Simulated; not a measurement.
# NaHF2, a composed functional: a self-consistent calculation at fixed positions

Program: an electronic-structure code (development build), plane waves with its own PAW datasets. The cell is strained, with displaced atoms. It was generated, and needn't be a real material.

## Input

Lengths are in Å, energies in eV and positions fractional. Keys for the starting density, mixing and convergence are left out.

```yaml
crystal:
  lattice:
    - [1.161015, -3.193628, -0.002098]
    - [0.005777, 1.808904, -2.88536]
    - [3.82094, 3.203302, -0.00179]
  atoms:
    - { symbol: Na, position: [0.026197, 0.003487, 0.998027] }
    - { symbol: H, position: [0.488402, 0.488125, 0.4823] }
    - { symbol: F, position: [0.388705, 0.55106, 0.256565] }
    - { symbol: F, position: [0.58078, 0.412591, 0.785042] }
kpoints:
  mp_grid: { grid: [4, 4, 3], shift: [0, 0, 0] }
magnetization:
  spin_polarized: false
scf:
  occupations: { method: fermi_dirac }
hamiltonian:
  pseudopotentials: { kind: paw }
  xc: { exchange: pbe, correlation: pbe, exx: { coeff: 0.076 } }
basis:
  ecutwfc: 420
```

## Result

The hybrid ran on the mesh above. Its free energy and density were then corrected to a 6×6×4 mesh, by adding the change that a PBE run showed between the two meshes.

- Free energy: -3122.2690 eV per cell, -780.5672 eV per atom (its zero depends on the PAW datasets)
- Valence electrons: 24
- k-points at the start of the run: 26
- Spin: not polarised

Electrons near each atom are the smooth valence density's integral over a sphere (radii in Å: Na 1.40, H 0.66, F 0.96). The spheres may overlap, only waves up to 11 Å⁻¹ are summed, and the values aren't ionic charges.

| Atom | Electrons |
|---|---|
| Na 1 | 8.57 |
| H 2 | 0.89 |
| F 3 | 6.82 |
| F 4 | 6.75 |

Long-wave Fourier components of the smooth valence density, as its integral over the cell times exp(-iG·r), in electrons:

| h k l | d, Å | Re | Im |
|---|---|---|---|
| 0 0 1 | 4.579 | 8.16 | -0.03 |
| 0 1 0 | 2.886 | -3.61 | -1.32 |
| 1 0 0 | 2.881 | -2.82 | -1.93 |
| 1 -1 -1 | 2.880 | -2.67 | -1.99 |
| 0 1 1 | 2.715 | 10.3 | -0.09 |
| 1 0 -1 | 2.708 | 11.7 | 0.06 |
| 1 -1 0 | 2.704 | 12.0 | -1.04 |
| 0 0 2 | 2.290 | -2.60 | 2.57 |
| 1 -1 -2 | 2.238 | 0.34 | -2.45 |
| 0 1 -1 | 2.237 | 1.75 | -1.31 |
| 1 0 1 | 2.236 | 0.31 | -0.60 |
| 0 1 2 | 2.013 | 12.8 | -1.24 |
| 1 0 -2 | 2.010 | 11.9 | 1.63 |
| 1 -1 1 | 2.007 | 12.2 | -1.84 |

This state isn't known to be the ground state.
